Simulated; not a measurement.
# Ti2Br6Gd, r2SCAN: a self-consistent calculation at fixed positions

Program: an electronic-structure code (development build), plane waves with its own PAW datasets. The cell is a known structure type with other elements put in, then strained and with its atoms displaced. It was generated, and needn't be a real material.

## Input

Lengths are in Å, energies in eV and positions fractional. Keys for the starting density, mixing and convergence are left out.

```yaml
crystal:
  lattice:
    - [-0.060652, 4.957892, -0.016238]
    - [6.423598, -2.556839, -0.010779]
    - [-1.981585, 2.52918, -8.005091]
  atoms:
    - { symbol: Ti, position: [0.8164, 0.258312, 0.606192] }
    - { symbol: Ti, position: [0.183391, 0.752935, 0.391732] }
    - { symbol: Br, position: [0.30748, 0.201821, 0.582212] }
    - { symbol: Br, position: [0.705251, 0.808502, 0.411913] }
    - { symbol: Gd, position: [0.991692, 0.99506, 0.007694] }
    - { symbol: Br, position: [0.976483, 0.619642, 0.668355] }
    - { symbol: Br, position: [0.025536, 0.368063, 0.324226] }
    - { symbol: Br, position: [0.682815, 0.215933, 0.880282] }
    - { symbol: Br, position: [0.348167, 0.807972, 0.112998] }
kpoints:
  mp_grid: { grid: [4, 3, 3], shift: [0.5, 0.5, 0.5] }
magnetization:
  spin_polarized: false
scf:
  occupations: { method: fermi_dirac }
  lower_state_search: standard
hamiltonian:
  pseudopotentials: { kind: paw }
  xc: r2scan
basis:
  ecutwfc: 500
```

## Result

- Free energy: -31114.4702 eV per cell, -3457.1634 eV per atom (its zero depends on the PAW datasets)
- Energy extrapolated to zero smearing: -31114.2492 eV per cell
- Valence electrons: 84
- k-points at the start of the run: 18
- Spin: not polarised

Electrons near each atom are the smooth valence density's integral over a sphere (radii in Å: Ti 1.40, Br 1.40, Gd 1.40). The spheres may overlap, only waves up to 11 Å⁻¹ are summed, and the values aren't ionic charges.

| Atom | Electrons |
|---|---|
| Ti 1 | 11.28 |
| Ti 2 | 11.10 |
| Br 3 | 6.25 |
| Br 4 | 6.25 |
| Gd 5 | 15.81 |
| Br 6 | 6.35 |
| Br 7 | 6.29 |
| Br 8 | 6.25 |
| Br 9 | 6.26 |

Long-wave Fourier components of the smooth valence density, as its integral over the cell times exp(-iG·r), in electrons:

| h k l | d, Å | Re | Im |
|---|---|---|---|
| 0 0 1 | 8.003 | -8.18 | -1.04 |
| 0 1 0 | 6.214 | 13.8 | -0.22 |
| 0 1 -1 | 5.582 | 0.02 | 2.71 |
| 1 -1 1 | 4.572 | 22.9 | -0.23 |
| 1 0 0 | 4.489 | 22.7 | 1.26 |
| 0 1 1 | 4.431 | 32.4 | -1.22 |
| 1 -1 0 | 4.349 | -10.6 | 0.07 |
| 1 0 1 | 4.304 | -10.1 | 0.35 |
| 0 0 2 | 4.001 | 16.9 | -1.23 |
| 0 1 -2 | 3.792 | 27.9 | 1.16 |
| 1 -1 2 | 3.675 | 12.2 | -0.80 |
| 1 0 -1 | 3.616 | 13.8 | 1.18 |
| 1 -1 -1 | 3.349 | 10.8 | 1.95 |
| 1 0 2 | 3.341 | 11.0 | -0.07 |

This state isn't known to be the ground state.
